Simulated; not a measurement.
# Zr4Te4, PBEsol: a self-consistent calculation at fixed positions

Program: an electronic-structure code (development build), plane waves with its own PAW datasets. The cell is strained, with displaced atoms. It was generated, and needn't be a real material.

## Input

Lengths are in Å, energies in eV and positions fractional. Keys for the starting density, mixing and convergence are left out.

```yaml
crystal:
  lattice:
    - [5.696709, 3.191053, 0.1551]
    - [-1.944109, 3.269352, 0.148852]
    - [0.005252, 0.291995, 6.953912]
  atoms:
    - { symbol: Zr, position: [0.163654, 0.50649, 0.250684] }
    - { symbol: Zr, position: [0.656152, 0.977104, 0.258286] }
    - { symbol: Zr, position: [0.333981, 0.008631, 0.756376] }
    - { symbol: Zr, position: [0.839527, 0.505671, 0.748765] }
    - { symbol: Te, position: [0.995012, 0.001698, 0.001702] }
    - { symbol: Te, position: [0.48996, 0.491774, 0.002114] }
    - { symbol: Te, position: [0.997228, 0.001717, 0.504587] }
    - { symbol: Te, position: [0.492703, 0.502131, 0.506435] }
kpoints:
  mp_grid: { grid: [3, 5, 3], shift: [0.0, 0.0, 0.0] }
magnetization:
  spin_polarized: false
scf:
  occupations: { method: methfessel_paxton, width: 0.0147 }
  lower_state_search: "off"
hamiltonian:
  pseudopotentials: { kind: paw }
  xc: pbesol
basis:
  ecutwfc: 420
```

## Result

- Free energy: -44124.1308 eV per cell, -5515.5164 eV per atom (its zero depends on the PAW datasets)
- Energy extrapolated to zero smearing: -44124.1308 eV per cell
- Valence electrons: 112
- k-points at the start of the run: 23
- Spin: not polarised

Electrons near each atom are the smooth valence density's integral over a sphere (radii in Å: Zr 1.40, Te 1.40). The spheres may overlap, only waves up to 11 Å⁻¹ are summed, and the values aren't ionic charges.

| Atom | Electrons |
|---|---|
| Zr 1 | 10.30 |
| Zr 2 | 10.29 |
| Zr 3 | 10.33 |
| Zr 4 | 10.30 |
| Te 5 | 14.52 |
| Te 6 | 14.52 |
| Te 7 | 14.54 |
| Te 8 | 14.56 |

Long-wave Fourier components of the smooth valence density, as the integral over the cell of the density times exp(-iG·r), in electrons:

| h k l | d, Å | Re | Im |
|---|---|---|---|
| 0 0 1 | 6.933 | -0.23 | 0.65 |
| 1 0 0 | 6.522 | -0.07 | -1.29 |
| 1 0 1 | 4.866 | -0.04 | -0.26 |
| 1 0 -1 | 4.643 | 0.09 | -1.24 |
| 0 1 0 | 3.795 | -0.06 | 0.59 |
| 0 0 2 | 3.466 | 14.2 | -0.73 |
| 0 1 1 | 3.440 | 1.42 | -0.77 |
| 1 -1 0 | 3.321 | 27.9 | 1.32 |
| 2 0 0 | 3.261 | 28.6 | 2.97 |
| 1 1 0 | 3.240 | 25.3 | 1.47 |
| 0 1 -1 | 3.227 | -1.30 | -0.71 |
| 1 0 2 | 3.122 | 0.06 | -0.66 |
| 1 -1 -1 | 3.046 | -20.9 | -1.36 |
| 1 1 1 | 3.040 | 19.7 | 1.15 |

This state isn't known to be the ground state.
